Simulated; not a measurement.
# F5KAgCs2, a composed functional: a self-consistent calculation at fixed positions

Program: an electronic-structure code (development build), plane waves with its own PAW datasets. The cell is a crystal's, with a point defect. It was generated, and needn't be a real material.

## Input

Lengths are in Å, energies in eV and positions fractional. Keys for the starting density, mixing and convergence are left out.

```yaml
crystal:
  lattice:
    - [-0.030764, 4.667548, 4.604767]
    - [4.638042, -0.041675, 4.615678]
    - [4.611205, 4.651622, -0.014838]
  atoms:
    - { symbol: F, position: [0.779912, 0.23101, 0.236448] }
    - { symbol: F, position: [0.252898, 0.766004, 0.775701] }
    - { symbol: F, position: [0.715218, 0.281112, 0.816263] }
    - { symbol: F, position: [0.264445, 0.205731, 0.768356] }
    - { symbol: F, position: [0.779973, 0.764426, 0.226754] }
    - { symbol: K, position: [0.528097, 0.460769, 0.536317] }
    - { symbol: Ag, position: [0.990473, 0.017646, 0.973094] }
    - { symbol: Cs, position: [0.290327, 0.274052, 0.194201] }
    - { symbol: Cs, position: [0.738535, 0.770087, 0.738176] }
kpoints:
  mp_grid: { grid: [4, 4, 4], shift: [0.5, 0.0, 0.5] }
magnetization:
  spin_polarized: false
scf:
  occupations: { method: fermi_dirac }
  lower_state_search: "off"
hamiltonian:
  pseudopotentials: { kind: paw }
  xc: { exchange: r2scan, correlation: pbe }
basis:
  ecutwfc: 500
```

## Result

- Free energy: -24571.9781 eV per cell, -2730.2198 eV per atom (its zero depends on the PAW datasets)
- Energy extrapolated to zero smearing: -24571.9078 eV per cell
- Valence electrons: 81
- k-points at the start of the run: 32
- Spin: not polarised

Electrons near each atom are the smooth valence density's integral over a sphere (radii in Å: F 0.96, K 1.40, Ag 1.40, Cs 1.40). The spheres may overlap, only waves up to 11 Å⁻¹ are summed, and the values aren't ionic charges.

| Atom | Electrons |
|---|---|
| F 1 | 6.70 |
| F 2 | 6.71 |
| F 3 | 6.80 |
| F 4 | 6.71 |
| F 5 | 6.70 |
| K 6 | 7.99 |
| Ag 7 | 17.99 |
| Cs 8 | 6.71 |
| Cs 9 | 6.69 |

Long-wave Fourier components of the smooth valence density, as its integral over the cell times exp(-iG·r), in electrons:

| h k l | d, Å | Re | Im |
|---|---|---|---|
| 0 1 0 | 5.395 | 11.7 | -9.97 |
| 1 0 0 | 5.378 | 7.56 | 8.84 |
| 0 0 1 | 5.354 | 16.8 | 10.8 |
| 1 1 1 | 5.331 | 15.4 | 8.99 |
| 1 0 1 | 4.680 | 30.1 | -2.69 |
| 0 1 1 | 4.640 | 17.1 | -1.73 |
| 1 1 0 | 4.618 | 18.6 | 1.61 |
| 1 -1 0 | 3.316 | 19.9 | -3.47 |
| 0 1 -1 | 3.296 | 19.3 | -5.12 |
| 2 1 1 | 3.278 | 19.4 | 0.01 |
| 1 1 2 | 3.275 | 21.2 | 8.95 |
| 1 0 -1 | 3.274 | 7.18 | 2.81 |
| 1 2 1 | 3.272 | 8.26 | -3.10 |
| 1 -1 1 | 2.830 | 10.9 | 0.65 |

This state isn't known to be the ground state.
